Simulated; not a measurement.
# Fe2O4Ag2, PBE +U: a self-consistent calculation at fixed positions

Program: an electronic-structure code (development build), plane waves with its own PAW datasets. The cell matches entry 2105341 of the Crystallography Open Database, at 1.029 times its volume per atom.

## Input

Lengths are in Å, energies in eV and positions fractional. Keys for the starting density, mixing and convergence are left out.

```yaml
crystal:
  lattice:
    - [3.06842015, 0.0, 0.0]
    - [-1.53421007, 2.65732858, 0.0]
    - [0.0, 0.0, 12.51499432]
  atoms:
    - { symbol: Fe, position: [0.0, 0.0, 0.0] }
    - { symbol: Fe, position: [0.0, 0.0, 0.5] }
    - { symbol: O, position: [0.3333, 0.6667, 0.0833] }
    - { symbol: O, position: [0.6666, 0.3333, 0.5833] }
    - { symbol: O, position: [0.3333, 0.6667, 0.4167] }
    - { symbol: O, position: [0.6667, 0.3334, 0.9167] }
    - { symbol: Ag, position: [0.3333, 0.6667, 0.25] }
    - { symbol: Ag, position: [0.6666, 0.3333, 0.75] }
kpoints:
  mp_grid: { grid: [7, 7, 2], shift: [0.0, 0.0, 0.5] }
magnetization:
  spin_polarized: true
scf:
  occupations: { method: gaussian, width: 0.1062 }
hamiltonian:
  pseudopotentials: { kind: paw }
  xc: pbe
  hubbard:
    projectors: all-electron-ortho-atomic
    sites: [{ species: Fe, l: d, u_eff: 6.8 }]
basis:
  ecutwfc: 420
```

## Result

- Free energy: -26403.5243 eV per cell, -3300.4405 eV per atom (its zero depends on the PAW datasets)
- Energy extrapolated to zero smearing: -26403.5243 eV per cell
- Valence electrons: 94
- k-points at the start of the run: 49
- Spin: collinear
- Total spin moment of the cell: about 0.0 μB

Electrons near each atom are the smooth valence density's integral over a sphere (radii in Å: Fe 1.40, O 0.95, Ag 1.40). The spheres may overlap, only waves up to 11 Å⁻¹ are summed, and the values aren't ionic charges. The spin moments are the program's own, from other spheres that don't overlap.

| Atom | Electrons | Spin moment, μB |
|---|---|---|
| Fe 1 | 15.55 | 4.02 |
| Fe 2 | 15.55 | -4.02 |
| O 3 | 5.71 | 0.25 |
| O 4 | 5.71 | -0.25 |
| O 5 | 5.71 | -0.25 |
| O 6 | 5.71 | 0.25 |
| Ag 7 | 18.11 | 0.00 |
| Ag 8 | 18.11 | 0.00 |

Long-wave Fourier components of the smooth valence density, as its integral over the cell times exp(-iG·r), in electrons:

| h k l | d, Å | Re | Im |
|---|---|---|---|
| 0 0 2 | 6.258 | 5.92 | 0.00 |
| 0 0 4 | 3.129 | 39.6 | 0.00 |
| 1 0 0 | 2.657 | 1.01 | 0.00 |
| 1 -1 0 | 2.657 | 1.01 | -0.01 |
| 0 1 0 | 2.657 | 1.02 | 0.00 |
| 1 0 1 | 2.599 | -26.4 | -0.01 |
| 1 0 -1 | 2.599 | 26.4 | 0.01 |
| 1 -1 1 | 2.599 | 26.4 | 0.01 |
| 1 -1 -1 | 2.599 | -26.4 | -0.01 |
| 0 1 1 | 2.599 | 26.4 | 0.00 |
| 0 1 -1 | 2.599 | -26.4 | 0.00 |
| 1 0 2 | 2.446 | 26.3 | 0.00 |
| 1 0 -2 | 2.446 | 26.3 | 0.00 |
| 1 -1 2 | 2.446 | 26.3 | 0.00 |

This state isn't known to be the ground state.
